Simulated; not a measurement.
# Mo4F3K, a composed functional: a self-consistent calculation at fixed positions

Program: an electronic-structure code (development build), plane waves with its own PAW datasets. The cell is a known structure type with other elements put in, at an estimated volume. It was generated, and needn't be a real material.

## Input

Lengths are in Å, energies in eV and positions fractional. Keys for the starting density, mixing and convergence are left out.

```yaml
crystal:
  lattice:
    - [3.71239647, 0.0, 0.0]
    - [0.0, 3.71239647, 0.0]
    - [0.0, 0.0, 8.97892302]
  atoms:
    - { symbol: Mo, position: [0.0, 0.5, 0.16146] }
    - { symbol: Mo, position: [0.5, 0.0, 0.16146] }
    - { symbol: Mo, position: [0.0, 0.5, 0.83854] }
    - { symbol: Mo, position: [0.5, 0.0, 0.83854] }
    - { symbol: F, position: [0.5, 0.5, 0.0] }
    - { symbol: F, position: [0.0, 0.0, 0.30109] }
    - { symbol: F, position: [0.0, 0.0, 0.69891] }
    - { symbol: K, position: [0.5, 0.5, 0.5] }
kpoints:
  mp_grid: { grid: [5, 5, 2], shift: [0.5, 0.5, 0.5] }
magnetization:
  spin_polarized: false
scf:
  occupations: { method: fermi_dirac }
  lower_state_search: "off"
hamiltonian:
  pseudopotentials: { kind: paw }
  xc: { exchange: r2scan, correlation: pbesol }
basis:
  ecutwfc: 500
```

## Result

- Free energy: -23868.6248 eV per cell, -2983.5781 eV per atom (its zero depends on the PAW datasets)
- Energy extrapolated to zero smearing: -23868.4786 eV per cell
- Valence electrons: 86
- k-points at the start of the run: 6
- Spin: not polarised

Electrons near each atom are the smooth valence density's integral over a sphere (radii in Å: Mo 1.40, F 0.96, K 1.40). The spheres may overlap, only waves up to 11 Å⁻¹ are summed, and the values aren't ionic charges.

| Atom | Electrons |
|---|---|
| Mo 1 | 12.83 |
| Mo 2 | 12.83 |
| Mo 3 | 12.83 |
| Mo 4 | 12.83 |
| F 5 | 6.84 |
| F 6 | 6.80 |
| F 7 | 6.80 |
| K 8 | 7.88 |

Long-wave Fourier components of the smooth valence density, as its integral over the cell times exp(-iG·r), in electrons:

| h k l | d, Å | Re | Im |
|---|---|---|---|
| 0 0 1 | 8.979 | 21.8 | 0.00 |
| 0 0 2 | 4.489 | -15.8 | 0.00 |
| 0 1 0 | 3.712 | -0.08 | 0.00 |
| 1 0 0 | 3.712 | -0.08 | 0.00 |
| 0 1 1 | 3.431 | -3.62 | 0.00 |
| 0 1 -1 | 3.431 | -3.62 | 0.00 |
| 1 0 1 | 3.431 | -3.62 | 0.00 |
| 1 0 -1 | 3.431 | -3.62 | 0.00 |
| 0 0 3 | 2.993 | -21.4 | 0.00 |
| 0 1 2 | 2.861 | -18.1 | 0.00 |
| 0 1 -2 | 2.861 | -18.1 | 0.00 |
| 1 0 2 | 2.861 | -18.1 | 0.00 |
| 1 0 -2 | 2.861 | -18.1 | 0.00 |
| 1 1 0 | 2.625 | -6.95 | 0.00 |

This state isn't known to be the ground state.
